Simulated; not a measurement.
# GaNi, a composed functional: a self-consistent calculation at fixed positions

Program: an electronic-structure code (development build), plane waves with its own PAW datasets. The cell is a known structure type with other elements put in, then strained and with its atoms displaced. It was generated, and needn't be a real material.

## Input

Lengths are in Å, energies in eV and positions fractional. Keys for the starting density, mixing and convergence are left out.

```yaml
crystal:
  lattice:
    - [2.902185, 0.003298, 0.037476]
    - [0.003298, 2.904931, 0.01023]
    - [0.037476, 0.01023, 2.895728]
  atoms:
    - { symbol: Ga, position: [0.529116, 0.51629, 0.518225] }
    - { symbol: Ni, position: [0.015252, 0.033942, 0.032627], spin: 2.0 }
kpoints:
  mp_grid: { grid: [4, 4, 4], shift: [0, 0, 0] }
magnetization:
  spin_polarized: true
scf:
  occupations: { method: methfessel_paxton, width: 0.0998 }
hamiltonian:
  pseudopotentials: { kind: paw }
  xc:
    exchange: pbe
    correlation: pbe
    exx: [{ coeff: 0.233, omega: 0.734 }, { coeff: 0.138 }]
basis:
  ecutwfc: 420
```

## Result

The hybrid ran on the mesh above. Its free energy and density were then corrected to a 6×6×6 mesh, by adding the change that a PBE run showed between the two meshes.

- Free energy: -9622.1884 eV per cell, -4811.0942 eV per atom (its zero depends on the PAW datasets)
- Valence electrons: 31
- k-points at the start of the run: 36
- Spin: collinear
- Total spin moment of the cell: about 0.0 μB

Electrons near each atom are the smooth valence density's integral over a sphere (radii in Å: Ga 1.40, Ni 1.38). The spheres may overlap, only waves up to 11 Å⁻¹ are summed, and the values aren't ionic charges. The spin moments are the program's own, from other spheres that don't overlap.

| Atom | Electrons | Spin moment, μB |
|---|---|---|
| Ga 1 | 12.27 | 0.00 |
| Ni 2 | 17.91 | 0.02 |

Long-wave Fourier components of the smooth valence density, as its integral over the cell times exp(-iG·r), in electrons:

| h k l | d, Å | Re | Im |
|---|---|---|---|
| 0 1 0 | 2.905 | 4.32 | -1.96 |
| 1 0 0 | 2.901 | 4.67 | 0.34 |
| 0 0 1 | 2.895 | 4.35 | -1.74 |
| 1 0 1 | 2.076 | 17.2 | -5.30 |
| 0 1 1 | 2.058 | 16.8 | -5.90 |
| 1 1 0 | 2.055 | 17.0 | -5.26 |
| 1 -1 0 | 2.051 | 17.7 | 0.69 |
| 0 1 -1 | 2.043 | 17.7 | 0.00 |
| 1 0 -1 | 2.023 | 17.5 | 0.68 |
| 1 1 1 | 1.694 | 2.28 | -2.08 |
| 1 -1 1 | 1.684 | 3.03 | 0.39 |
| 1 -1 -1 | 1.663 | 2.44 | 2.60 |
| 1 1 -1 | 1.658 | 2.93 | 0.09 |
| 0 2 0 | 1.452 | 12.0 | -4.20 |

This state isn't known to be the ground state.
